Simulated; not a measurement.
# Ba2Ti2O6, PBEsol +U: a self-consistent calculation at fixed positions

Program: an electronic-structure code (development build), plane waves with its own PAW datasets. The cell is a slab in vacuum. It was generated, and needn't be a real material.

## Input

Lengths are in Å, energies in eV and positions fractional. Keys for the starting density, mixing and convergence are left out.

```yaml
crystal:
  lattice:
    - [4.083643, 0.0, 0.0]
    - [-0.036304, -4.095079, 0.0]
    - [0.0, 0.0, 23.24360545]
  atoms:
    - { symbol: Ba, position: [0.98559, 0.983214, 0.45700933] }
    - { symbol: Ba, position: [0.989864, 0.979366, 0.62142912] }
    - { symbol: Ti, position: [0.483694, 0.487799, 0.36569198], spin: 1.0 }
    - { symbol: Ti, position: [0.484451, 0.462786, 0.53986244], spin: -1.0 }
    - { symbol: O, position: [0.495443, 0.006842, 0.37479254] }
    - { symbol: O, position: [0.486449, 0.991414, 0.54315686] }
    - { symbol: O, position: [0.026128, 0.512508, 0.37071111] }
    - { symbol: O, position: [0.000133, 0.468976, 0.54482129] }
    - { symbol: O, position: [0.499925, 0.49901, 0.46114931] }
    - { symbol: O, position: [0.496426, 0.487842, 0.63430803] }
kpoints:
  mp_grid: { grid: [5, 5, 1], shift: [0.5, 0.0, 0.0] }
magnetization:
  spin_polarized: true
scf:
  occupations: { method: fermi_dirac, width: 0.0507 }
  lower_state_search: "off"
hamiltonian:
  pseudopotentials: { kind: paw }
  xc: pbesol
  hubbard:
    projectors: atomic
    sites: [{ species: Ti, l: d, u: 2.88, j: 0.45 }]
efield:
  axis: 3
  dipole_correction: true
  amplitude: -0.151
basis:
  ecutwfc: 420
```

## Result

- Free energy: -20045.3796 eV per cell, -2004.5380 eV per atom (its zero depends on the PAW datasets)
- Energy extrapolated to zero smearing: -20045.3758 eV per cell
- Valence electrons: 80
- k-points at the start of the run: 13
- Spin: collinear, with every site's spin moment under 0.01 μB

Electrons near each atom are the smooth valence density's integral over a sphere (radii in Å: Ba 1.40, Ti 1.40, O 0.95). The spheres may overlap, only waves up to 11 Å⁻¹ are summed, and the values aren't ionic charges.

| Atom | Electrons |
|---|---|
| Ba 1 | 7.41 |
| Ba 2 | 7.39 |
| Ti 3 | 11.09 |
| Ti 4 | 11.70 |
| O 5 | 5.60 |
| O 6 | 5.68 |
| O 7 | 5.61 |
| O 8 | 5.67 |
| O 9 | 5.67 |
| O 10 | 5.50 |

Long-wave Fourier components of the smooth valence density, as its integral over the cell times exp(-iG·r), in electrons:

| h k l | d, Å | Re | Im |
|---|---|---|---|
| 0 0 1 | 23.244 | -65.5 | -4.00 |
| 0 0 2 | 11.622 | 31.4 | 3.86 |
| 0 0 3 | 7.748 | 1.90 | 1.61 |
| 0 0 4 | 5.811 | -16.9 | -9.79 |
| 0 0 5 | 4.649 | 10.9 | 16.0 |
| 0 1 0 | 4.095 | -16.7 | -2.44 |
| 1 0 0 | 4.083 | -17.0 | -2.54 |
| 0 1 1 | 4.033 | 13.5 | 5.90 |
| 0 1 -1 | 4.033 | 12.9 | -1.39 |
| 1 0 1 | 4.022 | 12.6 | 5.50 |
| 1 0 -1 | 4.022 | 14.8 | -1.63 |
| 0 0 6 | 3.874 | 4.90 | -16.7 |
| 0 1 2 | 3.862 | -6.11 | -5.55 |
| 0 1 -2 | 3.862 | -4.37 | 2.00 |

This state isn't known to be the ground state.
